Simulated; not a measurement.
# Sc2Si2O7Cl, r2SCAN: a self-consistent calculation at fixed positions

Program: an electronic-structure code (development build), plane waves with its own PAW datasets. The cell is a crystal's, with a point defect. It was generated, and needn't be a real material.

## Input

Lengths are in Å, energies in eV and positions fractional. Keys for the starting density, mixing and convergence are left out.

```yaml
crystal:
  lattice:
    - [3.528326, 4.550649, 0.084725]
    - [3.60339, -4.608041, -0.114127]
    - [1.191269, -0.116403, -4.833373]
  atoms:
    - { symbol: Sc, position: [0.297988, 0.701701, 0.496167] }
    - { symbol: Sc, position: [0.699853, 0.305079, 0.498252] }
    - { symbol: Si, position: [0.222145, 0.222064, 0.06575] }
    - { symbol: Si, position: [0.772526, 0.779021, 0.933317] }
    - { symbol: O, position: [0.998366, 0.997103, 0.999515] }
    - { symbol: O, position: [0.402959, 0.405374, 0.766499] }
    - { symbol: O, position: [0.598058, 0.592188, 0.236793] }
    - { symbol: O, position: [0.403414, 0.093113, 0.270458] }
    - { symbol: O, position: [0.894876, 0.597484, 0.7345] }
    - { symbol: O, position: [0.600558, 0.895435, 0.73078] }
    - { symbol: O, position: [0.096768, 0.396977, 0.278257] }
    - { symbol: Cl, position: [0.907007, 0.943093, 0.488252] }
kpoints:
  mp_grid: { grid: [3, 3, 4], shift: [0.5, 0.5, 0.0] }
magnetization:
  spin_polarized: false
scf:
  occupations: { method: fermi_dirac }
  lower_state_search: "off"
hamiltonian:
  pseudopotentials: { kind: paw }
  xc: r2scan
total_charge: -1
basis:
  ecutwfc: 500
```

## Result

- Free energy: -10625.4027 eV per cell, -885.4502 eV per atom (its zero depends on the PAW datasets)
- Energy extrapolated to zero smearing: -10625.4005 eV per cell
- Valence electrons: 80
- k-points at the start of the run: 19
- Spin: not polarised

Electrons near each atom are the smooth valence density's integral over a sphere (radii in Å: Sc 1.40, Si 1.40, O 0.95, Cl 1.28). The spheres may overlap, only waves up to 11 Å⁻¹ are summed, and the values aren't ionic charges.

| Atom | Electrons |
|---|---|
| Sc 1 | 9.33 |
| Sc 2 | 9.38 |
| Si 3 | 5.45 |
| Si 4 | 6.06 |
| O 5 | 5.94 |
| O 6 | 5.79 |
| O 7 | 5.80 |
| O 8 | 5.77 |
| O 9 | 5.76 |
| O 10 | 5.88 |
| O 11 | 5.72 |
| Cl 12 | 6.73 |

Long-wave Fourier components of the smooth valence density, as its integral over the cell times exp(-iG·r), in electrons:

| h k l | d, Å | Re | Im |
|---|---|---|---|
| 0 1 0 | 5.532 | -3.05 | 2.29 |
| 1 0 0 | 5.505 | -3.41 | 3.55 |
| 0 0 1 | 4.825 | -14.5 | -0.65 |
| 1 -1 0 | 4.576 | 5.58 | 0.87 |
| 0 1 1 | 4.114 | -2.28 | -2.05 |
| 1 0 1 | 3.972 | -2.07 | -2.60 |
| 1 1 0 | 3.459 | 2.76 | 2.63 |
| 1 -1 -1 | 3.395 | 15.6 | -1.41 |
| 1 0 -1 | 3.361 | 11.5 | -1.76 |
| 0 1 -1 | 3.294 | 11.5 | -0.66 |
| 1 -1 1 | 3.250 | 14.9 | -0.49 |
| 1 1 1 | 3.204 | -18.4 | -3.10 |
| 1 -2 0 | 2.796 | 9.81 | -0.13 |
| 2 -1 0 | 2.786 | 9.57 | 3.02 |

This state isn't known to be the ground state.
